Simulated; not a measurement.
# C4O4, HSE06: a self-consistent calculation at fixed positions

Program: an electronic-structure code (development build), plane waves with its own PAW datasets. The cell is strained, with displaced atoms. It was generated, and needn't be a real material.

## Input

Lengths are in Å, energies in eV and positions fractional. Keys for the starting density, mixing and convergence are left out.

```yaml
crystal:
  lattice:
    - [5.72219934, 0.00229869, -0.04273392]
    - [0.00229869, 5.7937069, -0.00613085]
    - [-0.04273392, -0.00613085, 5.6515226]
  atoms:
    - { symbol: C, position: [0.94955557, 0.94955798, 0.95352187] }
    - { symbol: C, position: [0.52288248, 0.04173413, 0.4713746] }
    - { symbol: C, position: [0.45104865, 0.54504487, 0.05493381] }
    - { symbol: C, position: [0.03838777, 0.45560895, 0.55640199] }
    - { symbol: O, position: [0.07199691, 0.06732421, 0.05825251] }
    - { symbol: O, position: [0.44467796, 0.92592029, 0.5528767] }
    - { symbol: O, position: [0.56582728, 0.42978028, 0.92077152] }
    - { symbol: O, position: [0.93816304, 0.55637308, 0.42644603] }
kpoints:
  mp_grid: { grid: [2, 2, 2], shift: [0, 0, 0] }
magnetization:
  spin_polarized: false
scf:
  occupations: { method: fermi_dirac, width: 0.0139 }
hamiltonian:
  pseudopotentials: { kind: paw }
  xc: hse06
basis:
  ecutwfc: 420
```

## Result

The hybrid ran on the mesh above. Its free energy and density were then corrected to a 3×3×3 mesh, by adding the change that a PBE run showed between the two meshes.

- Free energy: -3261.2734 eV per cell, -407.6592 eV per atom (its zero depends on the PAW datasets)
- Valence electrons: 40
- k-points at the start of the run: 8
- Spin: not polarised

Electrons near each atom are the smooth valence density's integral over a sphere (radii in Å: C 1.06, O 0.95). The spheres may overlap, only waves up to 11 Å⁻¹ are summed, and the values aren't ionic charges.

| Atom | Electrons |
|---|---|
| C 1 | 4.69 |
| C 2 | 5.98 |
| C 3 | 4.29 |
| C 4 | 4.94 |
| O 5 | 6.00 |
| O 6 | 6.46 |
| O 7 | 5.86 |
| O 8 | 6.09 |

Long-wave Fourier components of the smooth valence density, as its integral over the cell times exp(-iG·r), in electrons:

| h k l | d, Å | Re | Im |
|---|---|---|---|
| 0 1 0 | 5.794 | -0.22 | -0.14 |
| 1 0 0 | 5.722 | -0.29 | -0.22 |
| 0 0 1 | 5.651 | -0.30 | 0.38 |
| 1 1 0 | 4.073 | -0.68 | -4.61 |
| 1 -1 0 | 4.069 | -0.58 | -4.07 |
| 1 0 -1 | 4.051 | 1.40 | 4.06 |
| 0 1 -1 | 4.050 | -0.37 | -4.28 |
| 0 1 1 | 4.041 | 0.57 | -4.39 |
| 1 0 1 | 3.991 | 0.25 | -4.26 |
| 1 1 -1 | 3.323 | 22.7 | -0.74 |
| 1 -1 -1 | 3.317 | 22.7 | -0.23 |
| 1 -1 1 | 3.288 | 22.5 | -0.75 |
| 1 1 1 | 3.285 | 21.6 | 1.89 |
| 0 2 0 | 2.897 | 18.0 | 0.89 |

This state isn't known to be the ground state.
